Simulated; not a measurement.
# Ce2, PBE: a self-consistent calculation at fixed positions

Program: an electronic-structure code (development build), plane waves with its own PAW datasets. The cell is a known structure type with other elements put in, at an estimated volume. It was generated, and needn't be a real material.

## Input

Lengths are in Å, energies in eV and positions fractional. Keys for the starting density, mixing and convergence are left out.

```yaml
crystal:
  lattice:
    - [2.105065, 3.646078, 0.0]
    - [-2.105065, 3.646078, 0.0]
    - [0.0, 0.0, 6.896997]
  atoms:
    - { symbol: Ce, position: [0.33333, 0.33334, 0.25] }
    - { symbol: Ce, position: [0.66666, 0.66667, 0.75] }
kpoints:
  mp_grid: { grid: [5, 5, 3], shift: [0.0, 0.0, 0.0] }
magnetization:
  spin_polarized: false
scf:
  occupations: { method: fermi_dirac }
  lower_state_search: "off"
hamiltonian:
  pseudopotentials: { kind: paw }
  xc: pbe
basis:
  ecutwfc: 420
```

## Result

- Free energy: -13149.4428 eV per cell, -6574.7214 eV per atom (its zero depends on the PAW datasets)
- Energy extrapolated to zero smearing: -13149.0769 eV per cell
- Valence electrons: 24
- k-points at the start of the run: 10
- Spin: not polarised

Electrons near each atom are the smooth valence density's integral over a sphere (radii in Å: Ce 1.40). The spheres may overlap, only waves up to 11 Å⁻¹ are summed, and the values aren't ionic charges.

| Atom | Electrons |
|---|---|
| Ce 1 | 9.19 |
| Ce 2 | 9.19 |

Long-wave Fourier components of the smooth valence density, as its integral over the cell times exp(-iG·r), in electrons:

| h k l | d, Å | Re | Im |
|---|---|---|---|
| 0 1 0 | 3.646 | -5.95 | 0.00 |
| 1 0 0 | 3.646 | -5.95 | 0.00 |
| 1 1 0 | 3.646 | -5.95 | 0.00 |
| 0 0 2 | 3.449 | -11.1 | 0.00 |
| 0 1 1 | 3.223 | -8.75 | 0.00 |
| 0 1 -1 | 3.223 | 8.75 | 0.00 |
| 1 0 1 | 3.223 | -8.75 | 0.00 |
| 1 0 -1 | 3.223 | 8.75 | 0.00 |
| 1 1 1 | 3.223 | 8.75 | 0.00 |
| 1 1 -1 | 3.223 | -8.75 | 0.00 |
| 0 1 2 | 2.505 | 3.36 | 0.00 |
| 0 1 -2 | 2.505 | 3.36 | 0.00 |
| 1 0 2 | 2.505 | 3.36 | 0.00 |
| 1 0 -2 | 2.505 | 3.36 | 0.00 |

This state isn't known to be the ground state.
